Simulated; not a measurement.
# CaBi2As2, a composed functional: a self-consistent calculation at fixed positions

Program: an electronic-structure code (development build), plane waves with its own PAW datasets. The cell is a known structure type with other elements put in, at an estimated volume. It was generated, and needn't be a real material.

## Input

Lengths are in Å, energies in eV and positions fractional. Keys for the starting density, mixing and convergence are left out.

```yaml
crystal:
  lattice:
    - [2.376315, 4.115898, 0.0]
    - [-2.376315, 4.115898, 0.0]
    - [0.0, 0.0, 7.807892]
  atoms:
    - { symbol: Ca, position: [0.0, 0.0, 0.0] }
    - { symbol: Bi, position: [0.3333, 0.3334, 0.6342] }
    - { symbol: Bi, position: [0.6667, 0.6666, 0.3658] }
    - { symbol: As, position: [0.3333, 0.3334, 0.2507] }
    - { symbol: As, position: [0.6667, 0.6666, 0.7493] }
kpoints:
  mp_grid: { grid: [5, 5, 3], shift: [0.0, 0.0, 0.5] }
magnetization:
  spin_polarized: false
scf:
  occupations: { method: fermi_dirac, width: 0.0313 }
  lower_state_search: "off"
hamiltonian:
  pseudopotentials: { kind: paw }
  xc: { exchange: pbe, correlation: vwn5 }
basis:
  ecutwfc: 420
```

## Result

- Free energy: -36616.8838 eV per cell, -7323.3768 eV per atom (its zero depends on the PAW datasets)
- Energy extrapolated to zero smearing: -36616.8781 eV per cell
- Valence electrons: 70
- k-points at the start of the run: 24
- Spin: not polarised

Electrons near each atom are the smooth valence density's integral over a sphere (radii in Å: Ca 1.40, Bi 1.40, As 1.40). The spheres may overlap, only waves up to 11 Å⁻¹ are summed, and the values aren't ionic charges.

| Atom | Electrons |
|---|---|
| Ca 1 | 8.31 |
| Bi 2 | 12.83 |
| Bi 3 | 12.83 |
| As 4 | 14.03 |
| As 5 | 14.03 |

Long-wave Fourier components of the smooth valence density, as its integral over the cell times exp(-iG·r), in electrons:

| h k l | d, Å | Re | Im |
|---|---|---|---|
| 0 0 1 | 7.808 | -9.06 | 0.00 |
| 0 1 0 | 4.116 | -15.5 | 0.00 |
| 1 1 0 | 4.116 | -15.5 | 0.00 |
| 1 0 0 | 4.116 | -15.5 | 0.00 |
| 0 0 2 | 3.904 | -19.0 | 0.00 |
| 0 1 1 | 3.641 | 5.38 | 0.00 |
| 0 1 -1 | 3.641 | 20.1 | 0.00 |
| 1 0 1 | 3.641 | 5.37 | 0.00 |
| 1 0 -1 | 3.641 | 20.1 | 0.00 |
| 1 1 1 | 3.641 | 20.1 | 0.00 |
| 1 1 -1 | 3.641 | 5.37 | 0.00 |
| 0 1 2 | 2.833 | 3.31 | 0.00 |
| 0 1 -2 | 2.833 | 28.4 | 0.00 |
| 1 0 2 | 2.833 | 3.29 | 0.00 |

This state isn't known to be the ground state.
